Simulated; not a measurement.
# NiPt, r2SCAN: a self-consistent calculation at fixed positions

Program: an electronic-structure code (development build), plane waves with its own PAW datasets. The cell is a known structure type with other elements put in, then strained and with its atoms displaced. It was generated, and needn't be a real material.

## Input

Lengths are in Å, energies in eV and positions fractional. Keys for the starting density, mixing and convergence are left out.

```yaml
crystal:
  lattice:
    - [2.934838, -0.044439, 0.009757]
    - [-0.044439, 2.941122, 0.049074]
    - [0.009757, 0.049074, 2.969552]
  atoms:
    - { symbol: Ni, position: [0.550089, 0.510404, 0.523346] }
    - { symbol: Pt, position: [0.966653, 0.04888, 0.979056] }
kpoints:
  mp_grid: { grid: [6, 6, 6], shift: [0.5, 0.5, 0.5] }
magnetization:
  spin_polarized: false
scf:
  occupations: { method: fermi_dirac }
  lower_state_search: "off"
hamiltonian:
  pseudopotentials: { kind: paw }
  xc: r2scan
basis:
  ecutwfc: 500
```

## Result

- Free energy: -18381.7427 eV per cell, -9190.8713 eV per atom (its zero depends on the PAW datasets)
- Energy extrapolated to zero smearing: -18381.6946 eV per cell
- Valence electrons: 36
- k-points at the start of the run: 108
- Spin: not polarised

Electrons near each atom are the smooth valence density's integral over a sphere (radii in Å: Ni 1.38, Pt 1.40). The spheres may overlap, only waves up to 11 Å⁻¹ are summed, and the values aren't ionic charges.

| Atom | Electrons |
|---|---|
| Ni 1 | 18.13 |
| Pt 2 | 17.22 |

Long-wave Fourier components of the smooth valence density, as its integral over the cell times exp(-iG·r), in electrons:

| h k l | d, Å | Re | Im |
|---|---|---|---|
| 0 0 1 | 2.968 | -2.74 | 3.41 |
| 0 1 0 | 2.939 | -3.30 | -2.36 |
| 1 0 0 | 2.934 | -2.40 | 6.41 |
| 0 1 1 | 2.124 | 17.7 | -3.54 |
| 1 -1 0 | 2.109 | 16.7 | 0.73 |
| 1 0 1 | 2.094 | 16.2 | -2.55 |
| 1 0 -1 | 2.079 | 17.4 | -1.28 |
| 0 1 -1 | 2.054 | 16.7 | -1.96 |
| 1 1 0 | 2.045 | 16.5 | -4.61 |
| 1 -1 -1 | 1.734 | -4.71 | 2.75 |
| 1 1 1 | 1.707 | -3.21 | 4.72 |
| 1 -1 1 | 1.704 | -4.67 | 6.27 |
| 1 1 -1 | 1.662 | -4.34 | 1.05 |
| 0 0 2 | 1.484 | 10.6 | -1.40 |

This state isn't known to be the ground state.
